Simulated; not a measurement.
# YSi2Pd2, a composed functional: a self-consistent calculation at fixed positions

Program: an electronic-structure code (development build), plane waves with its own PAW datasets. The cell is a known structure type with other elements put in, at an estimated volume. It was generated, and needn't be a real material.

## Input

Lengths are in Å, energies in eV and positions fractional. Keys for the starting density, mixing and convergence are left out.

```yaml
crystal:
  lattice:
    - [0.0, 4.15258, 0.0]
    - [4.15258, 0.0, 0.0]
    - [2.07629, 2.07629, -4.897281]
  atoms:
    - { symbol: "Y", position: [0.0, 0.0, 0.0] }
    - { symbol: Si, position: [0.375, 0.375, 0.25] }
    - { symbol: Si, position: [0.625, 0.625, 0.75] }
    - { symbol: Pd, position: [0.75, 0.25, 0.5] }
    - { symbol: Pd, position: [0.25, 0.75, 0.5] }
kpoints:
  mp_grid: { grid: [5, 5, 4], shift: [0.0, 0.0, 0.0] }
magnetization:
  spin_polarized: false
scf:
  occupations: { method: fermi_dirac }
  lower_state_search: "off"
hamiltonian:
  pseudopotentials: { kind: paw }
  xc: { exchange: pbe, correlation: pbe }
basis:
  ecutwfc: 420
```

## Result

- Free energy: -19070.6427 eV per cell, -3814.1285 eV per atom (its zero depends on the PAW datasets)
- Energy extrapolated to zero smearing: -19070.6060 eV per cell
- Valence electrons: 55
- k-points at the start of the run: 33
- Spin: not polarised

Electrons near each atom are the smooth valence density's integral over a sphere (radii in Å: Y 1.40, Si 1.40, Pd 1.40). The spheres may overlap, only waves up to 11 Å⁻¹ are summed, and the values aren't ionic charges.

| Atom | Electrons |
|---|---|
| Y 1 | 8.82 |
| Si 2 | 3.76 |
| Si 3 | 3.76 |
| Pd 4 | 17.65 |
| Pd 5 | 17.65 |

Long-wave Fourier components of the smooth valence density, as its integral over the cell times exp(-iG·r), in electrons:

| h k l | d, Å | Re | Im |
|---|---|---|---|
| 0 0 1 | 4.897 | -22.3 | 0.00 |
| 0 1 0 | 3.823 | 4.04 | 0.00 |
| 0 1 1 | 3.823 | 4.04 | 0.00 |
| 1 0 0 | 3.823 | 4.04 | 0.00 |
| 1 0 1 | 3.823 | 4.04 | 0.00 |
| 1 1 1 | 2.936 | -15.8 | 0.00 |
| 1 -1 0 | 2.936 | -15.8 | 0.00 |
| 0 1 2 | 2.567 | 5.10 | 0.00 |
| 0 1 -1 | 2.567 | 5.11 | 0.00 |
| 1 0 2 | 2.567 | 5.10 | 0.00 |
| 1 0 -1 | 2.567 | 5.11 | 0.00 |
| 1 1 0 | 2.518 | 23.9 | 0.00 |
| 1 1 2 | 2.518 | 23.9 | 0.00 |
| 1 -1 1 | 2.518 | 23.9 | 0.00 |

This state isn't known to be the ground state.
